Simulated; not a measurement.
# CuCoP2O7, PBE: a self-consistent calculation at fixed positions

Program: an electronic-structure code (development build), plane waves with its own PAW datasets. The cell matches entry 4030618 of the Crystallography Open Database, at 0.992 times its volume per atom.

## Input

Lengths are in Å, energies in eV and positions fractional. Keys for the starting density, mixing and convergence are left out.

```yaml
crystal:
  lattice:
    - [1.70535, -4.144091, 0.0]
    - [2.605198, 2.072329, 4.120686]
    - [-2.582292, -2.071761, 4.120686]
  atoms:
    - { symbol: Cu, position: [0.7229, 0.9193, 0.5309] }
    - { symbol: Co, position: [0.7262, 0.2909, 0.905] }
    - { symbol: P, position: [0.312, 0.403, 0.425] }
    - { symbol: P, position: [0.134, 0.809, 0.019] }
    - { symbol: O, position: [0.005, 0.249, 0.598] }
    - { symbol: O, position: [0.481, 0.265, 0.261] }
    - { symbol: O, position: [0.507, 0.54, 0.583] }
    - { symbol: O, position: [0.222, 0.533, 0.15] }
    - { symbol: O, position: [0.447, 0.995, 0.846] }
    - { symbol: O, position: [0.963, 0.659, 0.87] }
    - { symbol: O, position: [0.94, 0.973, 0.145] }
kpoints:
  mp_grid: { grid: [4, 4, 4], shift: [0.0, 0.5, 0.0] }
magnetization:
  spin_polarized: false
scf:
  occupations: { method: fermi_dirac }
  lower_state_search: "off"
hamiltonian:
  pseudopotentials: { kind: paw }
  xc: pbe
basis:
  ecutwfc: 420
```

## Result

- Free energy: -17231.6663 eV per cell, -1566.5151 eV per atom (its zero depends on the PAW datasets)
- Energy extrapolated to zero smearing: -17231.5413 eV per cell
- Valence electrons: 88
- k-points at the start of the run: 32
- Spin: not polarised

Electrons near each atom are the smooth valence density's integral over a sphere (radii in Å: Cu 1.40, Co 1.39, P 1.39, O 0.95). The spheres may overlap, only waves up to 11 Å⁻¹ are summed, and the values aren't ionic charges.

| Atom | Electrons |
|---|---|
| Cu 1 | 18.51 |
| Co 2 | 16.72 |
| P 3 | 10.26 |
| P 4 | 9.87 |
| O 5 | 5.96 |
| O 6 | 6.02 |
| O 7 | 5.89 |
| O 8 | 5.98 |
| O 9 | 5.89 |
| O 10 | 6.00 |
| O 11 | 5.90 |

Long-wave Fourier components of the smooth valence density, as its integral over the cell times exp(-iG·r), in electrons:

| h k l | d, Å | Re | Im |
|---|---|---|---|
| 0 1 0 | 5.048 | 6.36 | -7.78 |
| 0 0 1 | 5.036 | -0.17 | 10.0 |
| 1 0 0 | 4.302 | -3.40 | 21.5 |
| 0 1 1 | 4.121 | -7.42 | -5.73 |
| 1 -1 0 | 3.703 | -3.61 | 9.15 |
| 1 0 1 | 3.702 | -6.40 | -6.52 |
| 0 1 -1 | 3.187 | -9.67 | -9.32 |
| 1 -1 1 | 2.993 | -20.5 | -35.7 |
| 1 1 1 | 2.978 | 26.4 | -4.74 |
| 1 -1 -1 | 2.973 | -22.7 | -12.9 |
| 1 1 0 | 2.967 | 4.84 | 18.9 |
| 1 0 -1 | 2.962 | 19.1 | -4.69 |
| 0 2 1 | 2.525 | -11.1 | -12.4 |
| 0 2 0 | 2.524 | 1.97 | 13.7 |

This state isn't known to be the ground state.
